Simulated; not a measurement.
# La2F6, PBE: a self-consistent calculation at fixed positions

Program: an electronic-structure code (development build), plane waves with its own PAW datasets. The cell is strained, with displaced atoms. It was generated, and needn't be a real material.

## Input

Lengths are in Å, energies in eV and positions fractional. Keys for the starting density, mixing and convergence are left out.

```yaml
crystal:
  lattice:
    - [2.009385, 3.503209, -0.043333]
    - [-2.084726, 3.546707, -0.029986]
    - [-0.023662, -0.075048, 7.178962]
  atoms:
    - { symbol: La, position: [0.35529, 0.32639, 0.231885] }
    - { symbol: La, position: [0.664033, 0.684227, 0.750752] }
    - { symbol: F, position: [0.95473, 0.023177, 0.256712] }
    - { symbol: F, position: [0.001426, 0.981031, 0.744065] }
    - { symbol: F, position: [0.337637, 0.334879, 0.555279] }
    - { symbol: F, position: [0.655512, 0.673881, 0.076805] }
    - { symbol: F, position: [0.344586, 0.330995, 0.919751] }
    - { symbol: F, position: [0.70572, 0.650679, 0.444612] }
kpoints:
  mp_grid: { grid: [5, 5, 3], shift: [0.5, 0.0, 0.5] }
magnetization:
  spin_polarized: false
scf:
  occupations: { method: fermi_dirac, width: 0.0333 }
  lower_state_search: "off"
hamiltonian:
  pseudopotentials: { kind: paw }
  xc: pbe
basis:
  ecutwfc: 420
```

## Result

- Free energy: -17365.5260 eV per cell, -2170.6907 eV per atom (its zero depends on the PAW datasets)
- Energy extrapolated to zero smearing: -17365.5260 eV per cell
- Valence electrons: 64
- k-points at the start of the run: 38
- Spin: not polarised

Electrons near each atom are the smooth valence density's integral over a sphere (radii in Å: La 1.40, F 0.96). The spheres may overlap, only waves up to 11 Å⁻¹ are summed, and the values aren't ionic charges.

| Atom | Electrons |
|---|---|
| La 1 | 8.29 |
| La 2 | 8.26 |
| F 3 | 6.79 |
| F 4 | 6.78 |
| F 5 | 6.74 |
| F 6 | 6.76 |
| F 7 | 6.76 |
| F 8 | 6.75 |

Long-wave Fourier components of the smooth valence density, as its integral over the cell times exp(-iG·r), in electrons:

| h k l | d, Å | Re | Im |
|---|---|---|---|
| 0 0 1 | 7.178 | -0.39 | 0.19 |
| 0 0 2 | 3.589 | -6.38 | -0.93 |
| 0 1 0 | 3.573 | -4.90 | -0.22 |
| 1 1 0 | 3.524 | -5.34 | 2.65 |
| 1 0 0 | 3.507 | -5.54 | 2.62 |
| 0 1 -1 | 3.204 | 2.00 | -0.34 |
| 0 1 1 | 3.193 | -1.15 | 0.29 |
| 1 1 -1 | 3.190 | 0.66 | 0.24 |
| 1 0 -1 | 3.172 | -4.44 | -1.08 |
| 1 1 1 | 3.137 | 0.19 | -0.50 |
| 1 0 1 | 3.131 | 0.34 | -0.87 |
| 1 1 -2 | 2.541 | -12.3 | -1.06 |
| 0 1 -2 | 2.538 | -15.5 | 0.04 |
| 1 0 -2 | 2.529 | -13.0 | -2.19 |

This state isn't known to be the ground state.
